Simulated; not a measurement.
# Mg3Sb2, PBE: a self-consistent calculation at fixed positions

Program: an electronic-structure code (development build), plane waves with its own PAW datasets. The cell matches entry 1539534 of the Crystallography Open Database, at 1.009 times its volume per atom.

## Input

Lengths are in Å, energies in eV and positions fractional. Keys for the starting density, mixing and convergence are left out.

```yaml
crystal:
  lattice:
    - [2.293653, 3.972719, 0.0]
    - [-2.293653, 3.972719, 0.0]
    - [0.0, 0.0, 7.251614]
  atoms:
    - { symbol: Mg, position: [0.0, 0.0, 0.0] }
    - { symbol: Sb, position: [0.3333, 0.3334, 0.235] }
    - { symbol: Sb, position: [0.6667, 0.6666, 0.765] }
    - { symbol: Mg, position: [0.3333, 0.3334, 0.63] }
    - { symbol: Mg, position: [0.6667, 0.6666, 0.37] }
kpoints:
  mp_grid: { grid: [5, 5, 3], shift: [0.0, 0.0, 0.5] }
magnetization:
  spin_polarized: false
scf:
  occupations: { method: fermi_dirac }
  lower_state_search: "off"
hamiltonian:
  pseudopotentials: { kind: paw }
  xc: pbe
basis:
  ecutwfc: 420
```

## Result

- Free energy: -18742.2180 eV per cell, -3748.4436 eV per atom (its zero depends on the PAW datasets)
- Energy extrapolated to zero smearing: -18742.2159 eV per cell
- Valence electrons: 60
- k-points at the start of the run: 24
- Spin: not polarised

Electrons near each atom are the smooth valence density's integral over a sphere (radii in Å: Mg 1.40, Sb 1.40). The spheres may overlap, only waves up to 11 Å⁻¹ are summed, and the values aren't ionic charges.

| Atom | Electrons |
|---|---|
| Mg 1 | 8.67 |
| Sb 2 | 13.27 |
| Sb 3 | 13.27 |
| Mg 4 | 8.94 |
| Mg 5 | 8.94 |

Long-wave Fourier components of the smooth valence density, as its integral over the cell times exp(-iG·r), in electrons:

| h k l | d, Å | Re | Im |
|---|---|---|---|
| 0 0 1 | 7.252 | -0.88 | 0.00 |
| 0 1 0 | 3.973 | -11.0 | 0.00 |
| 1 1 0 | 3.973 | -11.0 | 0.00 |
| 1 0 0 | 3.973 | -11.0 | 0.00 |
| 0 0 2 | 3.626 | -13.6 | 0.00 |
| 0 1 1 | 3.484 | 3.86 | 0.00 |
| 0 1 -1 | 3.484 | 19.5 | 0.00 |
| 1 0 1 | 3.484 | 3.85 | 0.00 |
| 1 0 -1 | 3.484 | 19.5 | 0.00 |
| 1 1 1 | 3.484 | 19.5 | 0.00 |
| 1 1 -1 | 3.484 | 3.85 | 0.00 |
| 0 1 2 | 2.678 | 0.79 | 0.00 |
| 0 1 -2 | 2.678 | 29.1 | 0.00 |
| 1 1 2 | 2.678 | 29.1 | 0.00 |

This state isn't known to be the ground state.
